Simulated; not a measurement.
# Cu2O6Ga2H4, r2SCAN: a self-consistent calculation at fixed positions

Program: an electronic-structure code (development build), plane waves with its own PAW datasets. The cell is a known structure type with other elements put in, at an estimated volume. It was generated, and needn't be a real material.

## Input

Lengths are in Å, energies in eV and positions fractional. Keys for the starting density, mixing and convergence are left out.

```yaml
crystal:
  lattice:
    - [3.430689, 0.0, 0.0]
    - [0.0, 6.25463, 0.0]
    - [-1.561262, 0.0, 7.470064]
  atoms:
    - { symbol: Cu, position: [0.5, 0.5, 0.5] }
    - { symbol: Cu, position: [0.5, 0.0, 0.5] }
    - { symbol: O, position: [0.106, 0.75, 0.4409] }
    - { symbol: O, position: [0.894, 0.25, 0.5591] }
    - { symbol: O, position: [0.4246, 0.4397, 0.2293] }
    - { symbol: O, position: [0.5754, 0.9397, 0.7707] }
    - { symbol: O, position: [0.5754, 0.5603, 0.7707] }
    - { symbol: O, position: [0.4246, 0.0603, 0.2293] }
    - { symbol: Ga, position: [0.4161, 0.25, 0.1517] }
    - { symbol: Ga, position: [0.5839, 0.75, 0.8483] }
    - { symbol: H, position: [0.399762, 0.25, 0.002705] }
    - { symbol: H, position: [0.600238, 0.75, 0.997295] }
    - { symbol: H, position: [0.048, 0.75, 0.317] }
    - { symbol: H, position: [0.952, 0.25, 0.683] }
kpoints:
  mp_grid: { grid: [5, 3, 3], shift: [0.0, 0.0, 0.0] }
magnetization:
  spin_polarized: false
scf:
  occupations: { method: cold, width: 0.0224 }
  lower_state_search: "off"
hamiltonian:
  pseudopotentials: { kind: paw }
  xc: r2scan
basis:
  ecutwfc: 500
```

## Result

- Free energy: -24280.9181 eV per cell, -1734.3513 eV per atom (its zero depends on the PAW datasets)
- Energy extrapolated to zero smearing: -24280.9180 eV per cell
- Valence electrons: 104
- k-points at the start of the run: 16
- Spin: not polarised

Electrons near each atom are the smooth valence density's integral over a sphere (radii in Å: Cu 1.40, O 0.95, Ga 1.40, H 0.66). The spheres may overlap, only waves up to 11 Å⁻¹ are summed, and the values aren't ionic charges.

| Atom | Electrons |
|---|---|
| Cu 1 | 18.44 |
| Cu 2 | 18.44 |
| O 3 | 5.84 |
| O 4 | 5.84 |
| O 5 | 6.30 |
| O 6 | 6.30 |
| O 7 | 6.30 |
| O 8 | 6.30 |
| Ga 9 | 17.97 |
| Ga 10 | 17.97 |
| H 11 | 1.01 |
| H 12 | 1.01 |
| H 13 | 1.16 |
| H 14 | 1.16 |

Long-wave Fourier components of the smooth valence density, as its integral over the cell times exp(-iG·r), in electrons:

| h k l | d, Å | Re | Im |
|---|---|---|---|
| 0 0 1 | 7.470 | -28.6 | 0.00 |
| 0 1 1 | 4.796 | -20.3 | 0.00 |
| 0 1 -1 | 4.796 | 20.3 | 0.00 |
| 0 0 2 | 3.735 | 13.3 | 0.00 |
| 1 0 0 | 3.358 | -56.7 | 0.00 |
| 1 0 -1 | 3.328 | 28.6 | 0.00 |
| 0 1 2 | 3.207 | -26.4 | 0.00 |
| 0 1 -2 | 3.207 | 26.4 | 0.00 |
| 0 2 0 | 3.127 | 13.1 | 0.00 |
| 1 1 0 | 2.959 | -7.14 | 0.00 |
| 1 -1 0 | 2.959 | 7.14 | 0.00 |
| 1 1 -1 | 2.938 | -33.3 | 0.00 |
| 1 -1 -1 | 2.938 | 33.3 | 0.00 |
| 0 2 1 | 2.885 | -29.7 | 0.00 |

This state isn't known to be the ground state.
